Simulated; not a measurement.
# S2TlCo2, PBE: a self-consistent calculation at fixed positions

Program: an electronic-structure code (development build), plane waves with its own PAW datasets. The cell is strained, with displaced atoms. It was generated, and needn't be a real material.

## Input

Lengths are in Å, energies in eV and positions fractional. Keys for the starting density, mixing and convergence are left out.

```yaml
crystal:
  lattice:
    - [0.002016, 3.75126, 0.00779]
    - [3.7167, 0.002016, 0.003949]
    - [1.85252, 1.863148, -6.446626]
  atoms:
    - { symbol: S, position: [0.358585, 0.278527, 0.340714] }
    - { symbol: S, position: [0.666363, 0.667325, 0.691109] }
    - { symbol: Tl, position: [0.963162, 0.033317, 0.045318] }
    - { symbol: Co, position: [0.751047, 0.234161, 0.494958] }
    - { symbol: Co, position: [0.290757, 0.73941, 0.468259] }
kpoints:
  mp_grid: { grid: [5, 5, 3], shift: [0.0, 0.5, 0.5] }
magnetization:
  spin_polarized: false
scf:
  occupations: { method: fermi_dirac }
  lower_state_search: "off"
hamiltonian:
  pseudopotentials: { kind: paw }
  xc: pbe
basis:
  ecutwfc: 420
```

## Result

- Free energy: -23501.5229 eV per cell, -4700.3046 eV per atom (its zero depends on the PAW datasets)
- Energy extrapolated to zero smearing: -23501.4299 eV per cell
- Valence electrons: 59
- k-points at the start of the run: 38
- Spin: not polarised

Electrons near each atom are the smooth valence density's integral over a sphere (radii in Å: S 1.32, Tl 1.40, Co 1.39). The spheres may overlap, only waves up to 11 Å⁻¹ are summed, and the values aren't ionic charges.

| Atom | Electrons |
|---|---|
| S 1 | 6.19 |
| S 2 | 5.45 |
| Tl 3 | 11.16 |
| Co 4 | 17.42 |
| Co 5 | 17.49 |

Long-wave Fourier components of the smooth valence density, as the integral over the cell of the density times exp(-iG·r), in electrons:

| h k l | d, Å | Re | Im |
|---|---|---|---|
| 0 0 1 | 6.452 | -25.1 | -6.26 |
| 1 0 0 | 3.606 | 0.74 | 2.60 |
| 1 0 1 | 3.598 | 6.15 | 0.13 |
| 0 1 0 | 3.574 | 6.15 | -2.02 |
| 0 1 1 | 3.570 | 4.38 | -3.80 |
| 0 0 2 | 3.226 | 27.9 | 2.63 |
| 1 0 -1 | 2.833 | 15.2 | 2.02 |
| 1 0 2 | 2.821 | 11.6 | -3.30 |
| 0 1 -1 | 2.815 | 8.33 | 1.79 |
| 0 1 2 | 2.809 | 5.49 | -5.75 |
| 1 1 1 | 2.642 | -13.6 | -3.16 |
| 1 -1 0 | 2.639 | -13.7 | 6.51 |
| 1 1 0 | 2.449 | 25.6 | -1.11 |
| 1 -1 -1 | 2.444 | 24.1 | -3.43 |

This state isn't known to be the ground state. Spin polarisation was switched off, and a magnetic state may lie much lower.
